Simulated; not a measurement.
# Sm8In4, r2SCAN: a self-consistent calculation at fixed positions

Program: an electronic-structure code (development build), plane waves with its own PAW datasets. The cell matches entry 1539141 of the Crystallography Open Database, at 1.037 times its volume per atom.

## Input

Lengths are in Å, energies in eV and positions fractional. Keys for the starting density, mixing and convergence are left out.

```yaml
crystal:
  lattice:
    - [2.76026233, 4.78091201, 0.0]
    - [8.28078699, -4.78091201, 0.0]
    - [0.0, 0.0, 6.88901555]
  atoms:
    - { symbol: Sm, position: [0.0, 0.3333, 0.75], spin: 5.0 }
    - { symbol: Sm, position: [0.5, 0.8333, 0.75], spin: -5.0 }
    - { symbol: Sm, position: [0.49995, 0.16665, 0.25], spin: 5.0 }
    - { symbol: Sm, position: [0.99995, 0.66665, 0.25], spin: -5.0 }
    - { symbol: In, position: [0.0, 0.3333, 0.25] }
    - { symbol: In, position: [0.5, 0.8333, 0.25] }
    - { symbol: In, position: [0.49995, 0.16665, 0.75] }
    - { symbol: In, position: [0.99995, 0.66665, 0.75] }
    - { symbol: Sm, position: [0.0, 0.0, 0.0], spin: 5.0 }
    - { symbol: Sm, position: [0.5, 0.5, 0.0], spin: -5.0 }
    - { symbol: Sm, position: [0.0, 0.0, 0.5], spin: 5.0 }
    - { symbol: Sm, position: [0.5, 0.5, 0.5], spin: -5.0 }
kpoints:
  mp_grid: { grid: [3, 2, 3], shift: [0.0, 0.0, 0.5] }
magnetization:
  spin_polarized: true
scf:
  occupations: { method: fermi_dirac }
hamiltonian:
  pseudopotentials: { kind: paw }
  xc: r2scan
basis:
  ecutwfc: 500
```

## Result

- Free energy: -88518.7556 eV per cell, -7376.5630 eV per atom (its zero depends on the PAW datasets)
- Energy extrapolated to zero smearing: -88518.3797 eV per cell
- Valence electrons: 180
- k-points at the start of the run: 8
- Spin: collinear
- Total spin moment of the cell: about 0.0 μB

Electrons near each atom are the smooth valence density's integral over a sphere (radii in Å: Sm 1.40, In 1.40). The spheres may overlap, only waves up to 11 Å⁻¹ are summed, and the values aren't ionic charges. The spin moments are the program's own, from other spheres that don't overlap.

| Atom | Electrons | Spin moment, μB |
|---|---|---|
| Sm 1 | 13.75 | 5.67 |
| Sm 2 | 13.75 | -5.67 |
| Sm 3 | 13.75 | 5.72 |
| Sm 4 | 13.75 | -5.72 |
| In 5 | 11.57 | 0.01 |
| In 6 | 11.57 | -0.01 |
| In 7 | 11.57 | -0.05 |
| In 8 | 11.57 | 0.05 |
| Sm 9 | 13.75 | 5.87 |
| Sm 10 | 13.75 | -5.87 |
| Sm 11 | 13.75 | 5.87 |
| Sm 12 | 13.75 | -5.87 |

Long-wave Fourier components of the smooth valence density, as its integral over the cell times exp(-iG·r), in electrons:

| h k l | d, Å | Re | Im |
|---|---|---|---|
| 1 1 0 | 4.781 | 3.45 | -0.02 |
| 0 2 0 | 4.781 | 3.47 | -0.08 |
| 1 -1 0 | 4.781 | 3.48 | 0.00 |
| 1 1 1 | 3.928 | 4.99 | 0.00 |
| 1 1 -1 | 3.928 | -4.99 | 0.00 |
| 0 2 1 | 3.928 | -5.04 | -0.03 |
| 0 2 -1 | 3.928 | 5.04 | 0.03 |
| 1 -1 1 | 3.928 | -4.99 | 0.00 |
| 1 -1 -1 | 3.928 | 4.99 | 0.00 |
| 0 0 2 | 3.445 | -34.1 | 0.00 |
| 1 1 2 | 2.795 | 62.7 | 0.04 |
| 1 1 -2 | 2.795 | 62.7 | 0.04 |
| 0 2 2 | 2.795 | 62.7 | 0.03 |
| 0 2 -2 | 2.795 | 62.7 | 0.03 |

A later search on this cell and these settings reached a state 11 meV per atom lower, so the state above isn't the ground state. An open f shell has many self-consistent states, and a run often ends in a higher one.
